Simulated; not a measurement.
# Si2Rh3Sm, r2SCAN: a self-consistent calculation at fixed positions

Program: an electronic-structure code (development build), plane waves with its own PAW datasets. The cell is a known structure type with other elements put in, at an estimated volume. It was generated, and needn't be a real material.

## Input

Lengths are in Å, energies in eV and positions fractional. Keys for the starting density, mixing and convergence are left out.

```yaml
crystal:
  lattice:
    - [2.926273, 5.06845, 0.0]
    - [-2.926273, 5.06845, 0.0]
    - [0.0, 0.0, 3.283344]
  atoms:
    - { symbol: Si, position: [0.3333, 0.3334, 0.0] }
    - { symbol: Si, position: [0.6666, 0.6667, 0.0] }
    - { symbol: Rh, position: [0.5, 0.5, 0.5] }
    - { symbol: Rh, position: [0.5, 0.0, 0.5] }
    - { symbol: Rh, position: [0.0, 0.5, 0.5] }
    - { symbol: Sm, position: [0.0, 0.0, 0.0] }
kpoints:
  mp_grid: { grid: [4, 4, 6], shift: [0.0, 0.0, 0.5] }
magnetization:
  spin_polarized: false
scf:
  occupations: { method: fermi_dirac }
  lower_state_search: standard
hamiltonian:
  pseudopotentials: { kind: paw }
  xc: r2scan
basis:
  ecutwfc: 500
```

## Result

- Free energy: -28782.6981 eV per cell, -4797.1164 eV per atom (its zero depends on the PAW datasets)
- Energy extrapolated to zero smearing: -28782.6038 eV per cell
- Valence electrons: 75
- k-points at the start of the run: 48 (the crystal's symmetry wasn't imposed)
- Spin: not polarised

Electrons near each atom are the smooth valence density's integral over a sphere (radii in Å: Si 1.40, Rh 1.40, Sm 1.40). The spheres may overlap, only waves up to 11 Å⁻¹ are summed, and the values aren't ionic charges.

| Atom | Electrons |
|---|---|
| Si 1 | 4.15 |
| Si 2 | 4.15 |
| Rh 3 | 16.65 |
| Rh 4 | 16.65 |
| Rh 5 | 16.65 |
| Sm 6 | 13.66 |

Long-wave Fourier components of the smooth valence density, as the integral over the cell of the density times exp(-iG·r), in electrons:

| h k l | d, Å | Re | Im |
|---|---|---|---|
| 0 1 0 | 5.069 | -4.49 | 0.00 |
| 1 0 0 | 5.069 | -4.49 | 0.00 |
| 1 1 0 | 5.068 | -4.49 | 0.00 |
| 0 0 1 | 3.283 | -22.4 | 0.00 |
| 1 -1 0 | 2.926 | -0.27 | 0.00 |
| 1 2 0 | 2.926 | -0.27 | 0.00 |
| 2 1 0 | 2.926 | -0.27 | 0.00 |
| 0 1 1 | 2.756 | 17.1 | 0.00 |
| 0 1 -1 | 2.756 | 17.1 | 0.00 |
| 1 0 1 | 2.756 | 17.1 | 0.00 |
| 1 0 -1 | 2.756 | 17.1 | 0.00 |
| 1 1 1 | 2.756 | 17.1 | 0.00 |
| 1 1 -1 | 2.756 | 17.1 | 0.00 |
| 0 2 0 | 2.534 | 34.0 | 0.00 |

This state isn't known to be the ground state. Spin polarisation was switched off, and a magnetic state may lie much lower.
